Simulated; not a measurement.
# Tm4Hg4EuPd3B, PBE: a self-consistent calculation at fixed positions

Program: an electronic-structure code (development build), plane waves with its own PAW datasets. The cell is a stack of two films. It was generated, and needn't be a real material.

## Input

Lengths are in Å, energies in eV and positions fractional. Keys for the starting density, mixing and convergence are left out.

```yaml
crystal:
  lattice:
    - [4.210388, 0.071699, 0.010859]
    - [0.071699, 4.169549, 0.002521]
    - [0.044333, 0.01029, 17.340721]
  atoms:
    - { symbol: Tm, position: [0.418438, 0.725664, 0.089614] }
    - { symbol: Tm, position: [0.923736, 0.233108, 0.264517] }
    - { symbol: Tm, position: [0.423163, 0.725926, 0.440564] }
    - { symbol: Tm, position: [0.931688, 0.226041, 0.619453] }
    - { symbol: Hg, position: [0.917833, 0.233892, 0.090112] }
    - { symbol: Hg, position: [0.433323, 0.722114, 0.265872] }
    - { symbol: Hg, position: [0.92337, 0.221762, 0.4399] }
    - { symbol: Hg, position: [0.423187, 0.728496, 0.620366] }
    - { symbol: Eu, position: [0.362433, 0.984826, 0.916135] }
    - { symbol: Pd, position: [0.855005, 0.490368, 0.916599] }
    - { symbol: Pd, position: [0.347938, 0.490439, 0.798211] }
    - { symbol: Pd, position: [0.856845, 0.980667, 0.797136] }
    - { symbol: B, position: [0.857066, 0.487821, 0.798571] }
kpoints:
  mp_grid: { grid: [4, 4, 1], shift: [0.5, 0.5, 0.0] }
magnetization:
  spin_polarized: false
scf:
  occupations: { method: fermi_dirac }
  lower_state_search: "off"
hamiltonian:
  pseudopotentials: { kind: paw }
  xc: pbe
basis:
  ecutwfc: 420
```

## Result

- Free energy: -136738.0348 eV per cell, -10518.3104 eV per atom (its zero depends on the PAW datasets)
- Energy extrapolated to zero smearing: -136736.8272 eV per cell
- Valence electrons: 246
- k-points at the start of the run: 8
- Spin: not polarised

Electrons near each atom are the smooth valence density's integral over a sphere (radii in Å: Tm 1.40, Hg 1.40, Eu 1.40, Pd 1.40, B 1.15). The spheres may overlap, only waves up to 11 Å⁻¹ are summed, and the values aren't ionic charges.

| Atom | Electrons |
|---|---|
| Tm 1 | 20.91 |
| Tm 2 | 20.91 |
| Tm 3 | 20.90 |
| Tm 4 | 20.86 |
| Hg 5 | 18.70 |
| Hg 6 | 18.73 |
| Hg 7 | 18.73 |
| Hg 8 | 18.68 |
| Eu 9 | 14.85 |
| Pd 10 | 17.42 |
| Pd 11 | 17.45 |
| Pd 12 | 17.49 |
| B 13 | 3.18 |

Long-wave Fourier components of the smooth valence density, as its integral over the cell times exp(-iG·r), in electrons:

| h k l | d, Å | Re | Im |
|---|---|---|---|
| 0 0 1 | 17.340 | 2.57 | 2.59 |
| 0 0 2 | 8.670 | -4.39 | 7.38 |
| 0 0 3 | 5.780 | -13.2 | 2.58 |
| 0 0 4 | 4.335 | -24.0 | -15.1 |
| 1 0 0 | 4.208 | 2.74 | 2.96 |
| 0 1 0 | 4.168 | -5.46 | 0.85 |
| 1 0 1 | 4.095 | -2.14 | 5.73 |
| 1 0 -1 | 4.085 | 0.36 | -2.59 |
| 0 1 1 | 4.053 | -3.50 | 1.33 |
| 0 1 -1 | 4.051 | -4.37 | 3.36 |
| 1 0 2 | 3.794 | -8.35 | -4.19 |
| 1 0 -2 | 3.779 | -3.91 | -2.93 |
| 0 1 2 | 3.758 | -2.23 | 3.15 |
| 0 1 -2 | 3.755 | 3.05 | 8.73 |

This state isn't known to be the ground state.
